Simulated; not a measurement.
# Cu2Na2Te2, PBE +U with spin-orbit coupling: a self-consistent calculation at fixed positions

Program: an electronic-structure code (development build), plane waves with its own PAW datasets. The cell is a slab in vacuum. It was generated, and needn't be a real material.

## Input

Lengths are in Å, energies in eV and positions fractional. Keys for the starting density, mixing and convergence are left out.

```yaml
crystal:
  lattice:
    - [4.350418, 0.0, 0.0]
    - [-0.082337, -4.305004, 0.0]
    - [0.0, 0.0, 15.855931]
  atoms:
    - { symbol: Cu, position: [0.238466, 0.726952, 0.317631], spin: 1, spin_axis: [0.0, 0.0, 1.0] }
    - { symbol: Cu, position: [0.785379, 0.278637, 0.321542], spin: 1, spin_axis: [0.0, 0.0, 1.0] }
    - { symbol: Na, position: [0.243674, 0.225834, 0.168882] }
    - { symbol: Na, position: [0.745966, 0.762864, 0.025168] }
    - { symbol: Te, position: [0.281763, 0.216335, 0.420329] }
    - { symbol: Te, position: [0.761876, 0.732195, 0.202526] }
kpoints:
  mp_grid: { grid: [4, 4, 1], shift: [0.0, 0.0, 0.0] }
magnetization:
  noncollinear: true
  spin_orbit: true
scf:
  occupations: { method: fermi_dirac }
hamiltonian:
  pseudopotentials: { kind: paw_fr }
  xc: pbe
  hubbard:
    projectors: all-electron-ortho-atomic
    sites: [{ species: Cu, l: d, u_eff: 2.91 }]
basis:
  ecutwfc: 420
```

## Result

- Free energy: -30189.7671 eV per cell, -5031.6278 eV per atom (its zero depends on the PAW datasets)
- Energy extrapolated to zero smearing: -30189.7164 eV per cell
- Valence electrons: 88
- k-points at the start of the run: 16
- Spin: spinor wavefunctions, with every site's spin moment under 0.01 μB

Electrons near each atom are the smooth valence density's integral over a sphere (radii in Å: Cu 1.40, Na 1.40, Te 1.40). The spheres may overlap, only waves up to 11 Å⁻¹ are summed, and the values aren't ionic charges.

| Atom | Electrons |
|---|---|
| Cu 1 | 18.36 |
| Cu 2 | 18.36 |
| Na 3 | 8.30 |
| Na 4 | 8.22 |
| Te 5 | 14.07 |
| Te 6 | 14.17 |

Eigenvalues of the Hubbard occupation matrices (spin and orbital together):

- Cu 1 3d: 0.97 0.97 0.99 0.99 0.99 0.99 0.99 0.99 0.99 0.99
- Cu 2 3d: 0.97 0.97 0.99 0.99 0.99 0.99 0.99 0.99 0.99 0.99

Long-wave Fourier components of the smooth valence density, as its integral over the cell times exp(-iG·r), in electrons:

| h k l | d, Å | Re | Im |
|---|---|---|---|
| 0 0 1 | 15.856 | -12.1 | -65.7 |
| 0 0 2 | 7.928 | -24.0 | 22.1 |
| 0 0 3 | 5.285 | 21.1 | 0.67 |
| 1 0 0 | 4.350 | 3.50 | -0.12 |
| 0 1 0 | 4.305 | -2.46 | 0.38 |
| 1 0 1 | 4.195 | 0.23 | 12.9 |
| 1 0 -1 | 4.195 | 0.22 | 21.5 |
| 0 1 1 | 4.155 | 1.58 | 21.4 |
| 0 1 -1 | 4.155 | 0.03 | 13.8 |
| 0 0 4 | 3.964 | -3.82 | -8.35 |
| 1 0 2 | 3.813 | 6.39 | -2.65 |
| 1 0 -2 | 3.813 | -16.7 | -4.81 |
| 0 1 2 | 3.783 | 17.7 | -7.54 |
| 0 1 -2 | 3.783 | -6.59 | -2.79 |

This state isn't known to be the ground state.
